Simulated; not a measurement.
# F6SiCsCl, a composed functional: a self-consistent calculation at fixed positions

Program: an electronic-structure code (development build), plane waves with its own PAW datasets. The cell is a crystal's, with a point defect. It was generated, and needn't be a real material.

## Input

Lengths are in Å, energies in eV and positions fractional. Keys for the starting density, mixing and convergence are left out.

```yaml
crystal:
  lattice:
    - [4.034781, 2.260331, 2.575396]
    - [-3.953434, 2.238461, 2.469758]
    - [0.021734, -4.578374, 2.593217]
  atoms:
    - { symbol: F, position: [0.256454, 0.924337, 0.242075] }
    - { symbol: F, position: [0.280079, 0.225221, 0.937056] }
    - { symbol: F, position: [0.924427, 0.248344, 0.246122] }
    - { symbol: F, position: [0.738197, 0.079133, 0.753094] }
    - { symbol: F, position: [0.051611, 0.745863, 0.722945] }
    - { symbol: F, position: [0.736029, 0.760671, 0.09485] }
    - { symbol: Si, position: [0.991683, 0.976946, 0.996635] }
    - { symbol: Cs, position: [0.49213, 0.510472, 0.464325] }
    - { symbol: Cl, position: [0.967189, 0.458211, 0.029324] }
kpoints:
  mp_grid: { grid: [4, 4, 4], shift: [0.5, 0.5, 0.5] }
magnetization:
  spin_polarized: false
scf:
  occupations: { method: fermi_dirac, width: 0.1026 }
  lower_state_search: "off"
hamiltonian:
  pseudopotentials: { kind: paw }
  xc: { exchange: pbe, correlation: pbe }
basis:
  ecutwfc: 420
```

## Result

- Free energy: -12235.8759 eV per cell, -1359.5418 eV per atom (its zero depends on the PAW datasets)
- Energy extrapolated to zero smearing: -12235.8647 eV per cell
- Valence electrons: 62
- k-points at the start of the run: 32
- Spin: not polarised

Electrons near each atom are the smooth valence density's integral over a sphere (radii in Å: F 0.96, Si 1.40, Cs 1.40, Cl 1.28). The spheres may overlap, only waves up to 11 Å⁻¹ are summed, and the values aren't ionic charges.

| Atom | Electrons |
|---|---|
| F 1 | 6.69 |
| F 2 | 6.69 |
| F 3 | 6.75 |
| F 4 | 6.68 |
| F 5 | 6.67 |
| F 6 | 6.74 |
| Si 7 | 4.84 |
| Cs 8 | 6.72 |
| Cl 9 | 6.53 |

Long-wave Fourier components of the smooth valence density, as its integral over the cell times exp(-iG·r), in electrons:

| h k l | d, Å | Re | Im |
|---|---|---|---|
| 1 0 0 | 5.156 | 10.7 | 1.75 |
| 0 0 1 | 5.143 | 12.6 | -3.31 |
| 0 1 0 | 5.026 | 4.01 | -0.64 |
| 1 -1 0 | 3.993 | 2.32 | -1.08 |
| 1 0 -1 | 3.964 | 9.80 | 0.59 |
| 0 1 -1 | 3.944 | 3.78 | -4.66 |
| 1 0 1 | 3.386 | 4.49 | 0.89 |
| 0 1 1 | 3.324 | 1.98 | -1.20 |
| 1 1 0 | 3.303 | -1.25 | -0.92 |
| 1 -1 1 | 3.175 | 5.27 | -1.25 |
| 1 -1 -1 | 3.133 | 1.98 | 0.39 |
| 1 1 -1 | 3.092 | 5.21 | -2.35 |
| 2 0 0 | 2.578 | -7.91 | 2.85 |
| 0 0 2 | 2.571 | -9.37 | -3.34 |

This state isn't known to be the ground state.
